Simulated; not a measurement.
# NbCl3, r2SCAN: a self-consistent calculation at fixed positions

Program: an electronic-structure code (development build), plane waves with its own PAW datasets. The system is an isolated atom, molecule or cluster in a periodic box.

## Input

Lengths are in Å, energies in eV and positions fractional. Keys for the starting density, mixing and convergence are left out.

```yaml
crystal:
  lattice:
    - [16.54962, 0.0, 0.0]
    - [0.0, 16.54962, 0.0]
    - [0.0, 0.0, 16.54962]
  atoms:
    - { symbol: Nb, position: [0.5, 0.5, 0.5] }
    - { symbol: Cl, position: [0.65223297, 0.5, 0.562539863] }
    - { symbol: Cl, position: [0.423883515, 0.631837619, 0.562539863] }
    - { symbol: Cl, position: [0.423883515, 0.368162381, 0.562539863] }
kpoints:
  mp_grid: { grid: [1, 1, 1], shift: [0.0, 0.0, 0.0] }
magnetization:
  spin_polarized: false
scf:
  occupations: { method: methfessel_paxton, width: 0.1697 }
  lower_state_search: "off"
hamiltonian:
  pseudopotentials: { kind: paw }
  xc: r2scan
basis:
  ecutwfc: 500
```

## Result

- Free energy: -7813.4362 eV per cell, -1953.3591 eV per atom (its zero depends on the PAW datasets)
- Energy extrapolated to zero smearing: -7813.4370 eV per cell
- Valence electrons: 34
- k-points at the start of the run: 1
- Spin: not polarised

Electrons near each atom are the smooth valence density's integral over a sphere (radii in Å: Nb 1.40, Cl 1.28). The spheres may overlap, only waves up to 11 Å⁻¹ are summed, and the values aren't ionic charges.

| Atom | Electrons |
|---|---|
| Nb 1 | 10.66 |
| Cl 2 | 6.07 |
| Cl 3 | 6.07 |
| Cl 4 | 6.07 |

Long-wave Fourier components of the smooth valence density, as its integral over the cell times exp(-iG·r), in electrons:

| h k l | d, Å | Re | Im |
|---|---|---|---|
| 0 0 1 | 16.550 | -31.5 | 8.12 |
| 0 1 0 | 16.550 | -28.6 | 0.00 |
| 1 0 0 | 16.550 | -28.6 | -0.72 |
| 0 1 1 | 11.702 | 26.7 | -6.24 |
| 0 1 -1 | 11.702 | 26.7 | 6.24 |
| 1 0 1 | 11.702 | 26.9 | -5.59 |
| 1 0 -1 | 11.702 | 26.4 | 6.89 |
| 1 1 0 | 11.702 | 24.0 | -1.33 |
| 1 -1 0 | 11.702 | 24.0 | -1.33 |
| 1 1 1 | 9.555 | -22.0 | 5.83 |
| 1 1 -1 | 9.555 | -23.0 | -3.43 |
| 1 -1 1 | 9.555 | -22.0 | 5.83 |
| 1 -1 -1 | 9.555 | -23.0 | -3.43 |
| 0 0 2 | 8.275 | 25.0 | -14.0 |

This state isn't known to be the ground state.
